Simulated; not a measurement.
# Li2Cd2Sb2F2, r2SCAN: a self-consistent calculation at fixed positions

Program: an electronic-structure code (development build), plane waves with its own PAW datasets. The cell is a known structure type with other elements put in, at an estimated volume. It was generated, and needn't be a real material.

## Input

Lengths are in Å, energies in eV and positions fractional. Keys for the starting density, mixing and convergence are left out.

```yaml
crystal:
  lattice:
    - [4.160576, 0.0, 0.0]
    - [0.0, 4.160576, 0.0]
    - [0.0, 0.0, 8.849583]
  atoms:
    - { symbol: Li, position: [0.25, 0.25, 0.35865] }
    - { symbol: Li, position: [0.75, 0.75, 0.64135] }
    - { symbol: Cd, position: [0.25, 0.75, 0.0] }
    - { symbol: Cd, position: [0.75, 0.25, 0.0] }
    - { symbol: Sb, position: [0.25, 0.25, 0.81486] }
    - { symbol: Sb, position: [0.75, 0.75, 0.18514] }
    - { symbol: F, position: [0.25, 0.75, 0.5] }
    - { symbol: F, position: [0.75, 0.25, 0.5] }
kpoints:
  mp_grid: { grid: [4, 4, 2], shift: [0.5, 0.5, 0.0] }
magnetization:
  spin_polarized: false
scf:
  occupations: { method: gaussian, width: 0.1075 }
  lower_state_search: "off"
hamiltonian:
  pseudopotentials: { kind: paw }
  xc: r2scan
basis:
  ecutwfc: 500
```

## Result

- Free energy: -31564.7186 eV per cell, -3945.5898 eV per atom (its zero depends on the PAW datasets)
- Energy extrapolated to zero smearing: -31564.6963 eV per cell
- Valence electrons: 90
- k-points at the start of the run: 6
- Spin: not polarised

Electrons near each atom are the smooth valence density's integral over a sphere (radii in Å: Li 1.40, Cd 1.40, Sb 1.40, F 0.96). The spheres may overlap, only waves up to 11 Å⁻¹ are summed, and the values aren't ionic charges.

| Atom | Electrons |
|---|---|
| Li 1 | 2.31 |
| Li 2 | 2.31 |
| Cd 3 | 19.16 |
| Cd 4 | 19.16 |
| Sb 5 | 13.27 |
| Sb 6 | 13.27 |
| F 7 | 6.64 |
| F 8 | 6.64 |

Long-wave Fourier components of the smooth valence density, as its integral over the cell times exp(-iG·r), in electrons:

| h k l | d, Å | Re | Im |
|---|---|---|---|
| 0 0 1 | 8.850 | 31.5 | 0.00 |
| 0 0 2 | 4.425 | 29.4 | 0.00 |
| 0 1 1 | 3.765 | 16.2 | 0.00 |
| 0 1 -1 | 3.765 | -16.2 | 0.00 |
| 1 0 1 | 3.765 | 16.2 | 0.00 |
| 1 0 -1 | 3.765 | -16.2 | 0.00 |
| 0 1 2 | 3.031 | 16.6 | 0.00 |
| 0 1 -2 | 3.031 | -16.6 | 0.00 |
| 1 0 2 | 3.031 | 16.6 | 0.00 |
| 1 0 -2 | 3.031 | -16.6 | 0.00 |
| 0 0 3 | 2.950 | 2.14 | 0.00 |
| 1 1 0 | 2.942 | 16.6 | 0.00 |
| 1 -1 0 | 2.942 | -16.6 | 0.00 |
| 1 1 1 | 2.792 | 10.4 | 0.00 |

This state isn't known to be the ground state.
